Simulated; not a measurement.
# I3CsGe, r2SCAN: a self-consistent calculation at fixed positions

Program: an electronic-structure code (development build), plane waves with its own PAW datasets. The cell is disordered. It was generated, and needn't be a real material.

## Input

Lengths are in Å, energies in eV and positions fractional. Keys for the starting density, mixing and convergence are left out.

```yaml
crystal:
  lattice:
    - [6.216021, 0.551616, 0.23478]
    - [1.059638, 5.824782, 0.089663]
    - [-0.106164, -1.506456, 6.101198]
  atoms:
    - { symbol: I, position: [0.395691, 0.149186, 0.202059] }
    - { symbol: I, position: [0.989204, 0.623835, 0.383387] }
    - { symbol: I, position: [0.251567, 0.073667, 0.670244] }
    - { symbol: Cs, position: [0.645991, 0.494379, 0.84378] }
    - { symbol: Ge, position: [0.892961, 0.124763, 0.276656] }
kpoints:
  mp_grid: { grid: [3, 3, 3], shift: [0.5, 0.5, 0.0] }
magnetization:
  spin_polarized: false
scf:
  occupations: { method: fermi_dirac }
  lower_state_search: "off"
hamiltonian:
  pseudopotentials: { kind: paw }
  xc: r2scan
basis:
  ecutwfc: 500
```

## Result

- Free energy: -32574.6772 eV per cell, -6514.9354 eV per atom (its zero depends on the PAW datasets)
- Energy extrapolated to zero smearing: -32574.6656 eV per cell
- Valence electrons: 74
- k-points at the start of the run: 14
- Spin: not polarised

Electrons near each atom are the smooth valence density's integral over a sphere (radii in Å: I 1.40, Cs 1.40, Ge 1.40). The spheres may overlap, only waves up to 11 Å⁻¹ are summed, and the values aren't ionic charges.

| Atom | Electrons |
|---|---|
| I 1 | 15.09 |
| I 2 | 15.08 |
| I 3 | 15.07 |
| Cs 4 | 6.69 |
| Ge 5 | 12.32 |

Long-wave Fourier components of the smooth valence density, as its integral over the cell times exp(-iG·r), in electrons:

| h k l | d, Å | Re | Im |
|---|---|---|---|
| 0 0 1 | 6.114 | -12.1 | -17.7 |
| 1 0 0 | 6.009 | 8.55 | -9.84 |
| 0 1 0 | 5.553 | 13.5 | -16.6 |
| 1 1 0 | 4.777 | -14.5 | -5.04 |
| 0 1 -1 | 4.687 | 5.88 | -2.99 |
| 1 0 1 | 4.424 | -7.83 | -5.87 |
| 1 0 -1 | 4.159 | -23.4 | 14.0 |
| 1 1 -1 | 4.074 | -14.4 | -6.10 |
| 0 1 1 | 3.705 | -6.40 | -7.99 |
| 1 -1 0 | 3.617 | 1.19 | -23.8 |
| 1 1 1 | 3.516 | 23.8 | 2.50 |
| 1 -1 1 | 3.407 | 9.28 | 14.1 |
| 0 0 2 | 3.057 | -23.3 | 1.66 |
| 2 1 0 | 3.007 | 1.19 | 22.3 |

This state isn't known to be the ground state.
